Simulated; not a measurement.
# Cl6Al2, PBE: a self-consistent calculation at fixed positions

Program: an electronic-structure code (development build), plane waves with its own PAW datasets. The cell is strained, with displaced atoms. It was generated, and needn't be a real material.

## Input

Lengths are in Å, energies in eV and positions fractional. Keys for the starting density, mixing and convergence are left out.

```yaml
crystal:
  lattice:
    - [2.866148, 5.022972, 0.110958]
    - [2.960974, -5.07777, -0.026747]
    - [1.813906, -0.096404, -5.682374]
  atoms:
    - { symbol: Cl, position: [0.437724, 0.05348, 0.177007] }
    - { symbol: Cl, position: [0.974793, 0.548212, 0.785015] }
    - { symbol: Cl, position: [0.59312, 0.937622, 0.814365] }
    - { symbol: Cl, position: [0.069598, 0.376557, 0.235239] }
    - { symbol: Cl, position: [0.190677, 0.15555, 0.806945] }
    - { symbol: Cl, position: [0.759902, 0.780193, 0.260155] }
    - { symbol: Al, position: [0.16556, 0.839653, 0.025626] }
    - { symbol: Al, position: [0.791363, 0.127207, 0.047219] }
kpoints:
  mp_grid: { grid: [4, 4, 3], shift: [0.5, 0.0, 0.5] }
magnetization:
  spin_polarized: false
scf:
  occupations: { method: fermi_dirac }
  lower_state_search: "off"
hamiltonian:
  pseudopotentials: { kind: paw }
  xc: pbe
basis:
  ecutwfc: 420
```

## Result

- Free energy: -7559.3256 eV per cell, -944.9157 eV per atom (its zero depends on the PAW datasets)
- Energy extrapolated to zero smearing: -7559.3256 eV per cell
- Valence electrons: 48
- k-points at the start of the run: 24
- Spin: not polarised

Electrons near each atom are the smooth valence density's integral over a sphere (radii in Å: Cl 1.28, Al 1.40). The spheres may overlap, only waves up to 11 Å⁻¹ are summed, and the values aren't ionic charges.

| Atom | Electrons |
|---|---|
| Cl 1 | 6.70 |
| Cl 2 | 6.32 |
| Cl 3 | 6.47 |
| Cl 4 | 6.34 |
| Cl 5 | 6.43 |
| Cl 6 | 6.36 |
| Al 7 | 3.29 |
| Al 8 | 3.83 |

Long-wave Fourier components of the smooth valence density, as the integral over the cell of the density times exp(-iG·r), in electrons:

| h k l | d, Å | Re | Im |
|---|---|---|---|
| 0 0 1 | 5.706 | 11.8 | -0.97 |
| 1 -1 0 | 5.048 | -4.64 | 3.13 |
| 0 1 0 | 4.902 | 6.95 | -0.91 |
| 1 0 0 | 4.862 | 4.14 | 0.07 |
| 0 1 1 | 4.338 | 5.46 | -1.31 |
| 1 0 1 | 4.235 | 1.63 | 0.16 |
| 1 -1 -1 | 3.834 | -5.00 | 1.57 |
| 1 -1 1 | 3.730 | -1.36 | -2.09 |
| 1 0 -1 | 3.328 | -2.73 | -2.83 |
| 0 1 -1 | 3.305 | 3.23 | -1.58 |
| 1 -2 0 | 2.894 | 1.51 | -1.33 |
| 2 -1 0 | 2.869 | -1.40 | 0.94 |
| 0 0 2 | 2.853 | -15.2 | 2.83 |
| 1 1 1 | 2.853 | -2.58 | 0.48 |

This state isn't known to be the ground state.
